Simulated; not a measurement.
# GeGa4F8, LDA: a self-consistent calculation at fixed positions

Program: an electronic-structure code (development build), plane waves with its own PAW datasets. The cell is a known structure type with other elements put in, at an estimated volume. It was generated, and needn't be a real material.

## Input

Lengths are in Å, energies in eV and positions fractional. Keys for the starting density, mixing and convergence are left out.

```yaml
crystal:
  lattice:
    - [0.0, 3.161819, 0.0]
    - [6.402026, -1.58091, 0.0]
    - [-0.712098, 1.58091, -8.107978]
  atoms:
    - { symbol: Ge, position: [0.0, 0.0, 0.0] }
    - { symbol: Ga, position: [0.7576, 0.1556, 0.6404] }
    - { symbol: Ga, position: [0.2424, 0.8444, 0.3596] }
    - { symbol: Ga, position: [0.4621, 0.6433, 0.7191] }
    - { symbol: Ga, position: [0.5379, 0.3567, 0.2809] }
    - { symbol: F, position: [0.1627, 0.1071, 0.7817] }
    - { symbol: F, position: [0.8373, 0.8929, 0.2183] }
    - { symbol: F, position: [0.6446, 0.8274, 0.5382] }
    - { symbol: F, position: [0.3554, 0.1726, 0.4618] }
    - { symbol: F, position: [0.4403, 0.8068, 0.9262] }
    - { symbol: F, position: [0.5597, 0.1932, 0.0738] }
    - { symbol: F, position: [0.8912, 0.476, 0.6936] }
    - { symbol: F, position: [0.1088, 0.524, 0.3064] }
kpoints:
  mp_grid: { grid: [6, 3, 3], shift: [0.0, 0.0, 0.0] }
magnetization:
  spin_polarized: false
scf:
  occupations: { method: fermi_dirac }
  lower_state_search: "off"
hamiltonian:
  pseudopotentials: { kind: paw }
  xc: lda
basis:
  ecutwfc: 420
```

## Result

- Free energy: -25388.4206 eV per cell, -1952.9554 eV per atom (its zero depends on the PAW datasets)
- Energy extrapolated to zero smearing: -25388.3534 eV per cell
- Valence electrons: 122
- k-points at the start of the run: 28
- Spin: not polarised

Electrons near each atom are the smooth valence density's integral over a sphere (radii in Å: Ge 1.40, Ga 1.40, F 0.96). The spheres may overlap, only waves up to 11 Å⁻¹ are summed, and the values aren't ionic charges.

| Atom | Electrons |
|---|---|
| Ge 1 | 13.38 |
| Ga 2 | 12.35 |
| Ga 3 | 12.35 |
| Ga 4 | 12.71 |
| Ga 5 | 12.71 |
| F 6 | 6.78 |
| F 7 | 6.78 |
| F 8 | 6.74 |
| F 9 | 6.74 |
| F 10 | 6.77 |
| F 11 | 6.77 |
| F 12 | 6.76 |
| F 13 | 6.76 |

Long-wave Fourier components of the smooth valence density, as its integral over the cell times exp(-iG·r), in electrons:

| h k l | d, Å | Re | Im |
|---|---|---|---|
| 0 0 1 | 8.108 | -10.1 | 0.00 |
| 0 1 0 | 6.378 | 19.2 | 0.00 |
| 0 1 -1 | 5.240 | 12.6 | 0.00 |
| 0 1 1 | 4.812 | 9.75 | 0.00 |
| 0 0 2 | 4.054 | -14.3 | 0.00 |
| 0 1 -2 | 3.565 | 39.7 | 0.00 |
| 0 1 2 | 3.293 | 14.3 | 0.00 |
| 0 2 0 | 3.189 | -3.01 | 0.00 |
| 0 2 -1 | 3.060 | -22.3 | 0.00 |
| 1 0 0 | 3.027 | -9.77 | 0.00 |
| 1 -1 1 | 3.027 | -9.77 | 0.00 |
| 1 0 1 | 3.004 | 0.71 | 0.00 |
| 1 -1 0 | 3.004 | 0.71 | 0.00 |
| 0 2 1 | 2.883 | 41.6 | 0.00 |

This state isn't known to be the ground state.
